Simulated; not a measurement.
# SnI4, r2SCAN50: a self-consistent calculation at fixed positions

Program: an electronic-structure code (development build), plane waves with its own PAW datasets. The cell is strained, with displaced atoms. It was generated, and needn't be a real material.

## Input

Lengths are in Å, energies in eV and positions fractional. Keys for the starting density, mixing and convergence are left out.

```yaml
crystal:
  lattice:
    - [6.110458, -0.003429, -0.005155]
    - [-0.003429, 6.038037, 0.156251]
    - [-0.005155, 0.156251, 6.360376]
  atoms:
    - { symbol: Sn, position: [0.957074, 0.986819, 0.00656] }
    - { symbol: I, position: [0.264031, 0.25058, 0.236997] }
    - { symbol: I, position: [0.822113, 0.719327, 0.236867] }
    - { symbol: I, position: [0.254728, 0.724716, 0.725495] }
    - { symbol: I, position: [0.77962, 0.251247, 0.750464] }
kpoints:
  mp_grid: { grid: [2, 2, 2], shift: [0, 0, 0] }
magnetization:
  spin_polarized: false
scf:
  occupations: { method: fermi_dirac, width: 0.0101 }
hamiltonian:
  pseudopotentials: { kind: paw }
  xc: r2scan50
basis:
  ecutwfc: 500
```

## Result

The hybrid ran on the mesh above. Its free energy and density were then corrected to a 3×3×3 mesh, by adding the change that an r2SCAN run showed between the two meshes.

- Free energy: -36151.8374 eV per cell, -7230.3675 eV per atom (its zero depends on the PAW datasets)
- Valence electrons: 82
- k-points at the start of the run: 8
- Spin: not polarised

Electrons near each atom are the smooth valence density's integral over a sphere (radii in Å: Sn 1.40, I 1.40). The spheres may overlap, only waves up to 11 Å⁻¹ are summed, and the values aren't ionic charges.

| Atom | Electrons |
|---|---|
| Sn 1 | 12.42 |
| I 2 | 15.06 |
| I 3 | 15.30 |
| I 4 | 15.05 |
| I 5 | 15.16 |

Long-wave Fourier components of the smooth valence density, as the integral over the cell of the density times exp(-iG·r), in electrons:

| h k l | d, Å | Re | Im |
|---|---|---|---|
| 0 0 1 | 6.354 | 12.1 | -0.46 |
| 1 0 0 | 6.110 | 18.7 | 1.06 |
| 0 1 0 | 6.032 | 6.45 | 0.54 |
| 0 1 1 | 4.489 | 10.2 | -1.28 |
| 1 0 -1 | 4.408 | 11.3 | 7.67 |
| 1 0 1 | 4.401 | 9.12 | 1.83 |
| 1 -1 0 | 4.295 | 7.64 | -2.13 |
| 1 1 0 | 4.291 | 9.53 | 7.23 |
| 0 1 -1 | 4.269 | 9.89 | -1.11 |
| 1 -1 -1 | 3.621 | 24.7 | 44.8 |
| 1 1 1 | 3.615 | 10.0 | 48.6 |
| 1 1 -1 | 3.500 | 0.13 | -41.0 |
| 1 -1 1 | 3.499 | 0.41 | -42.4 |
| 0 0 2 | 3.177 | -33.2 | -7.32 |

This state isn't known to be the ground state.
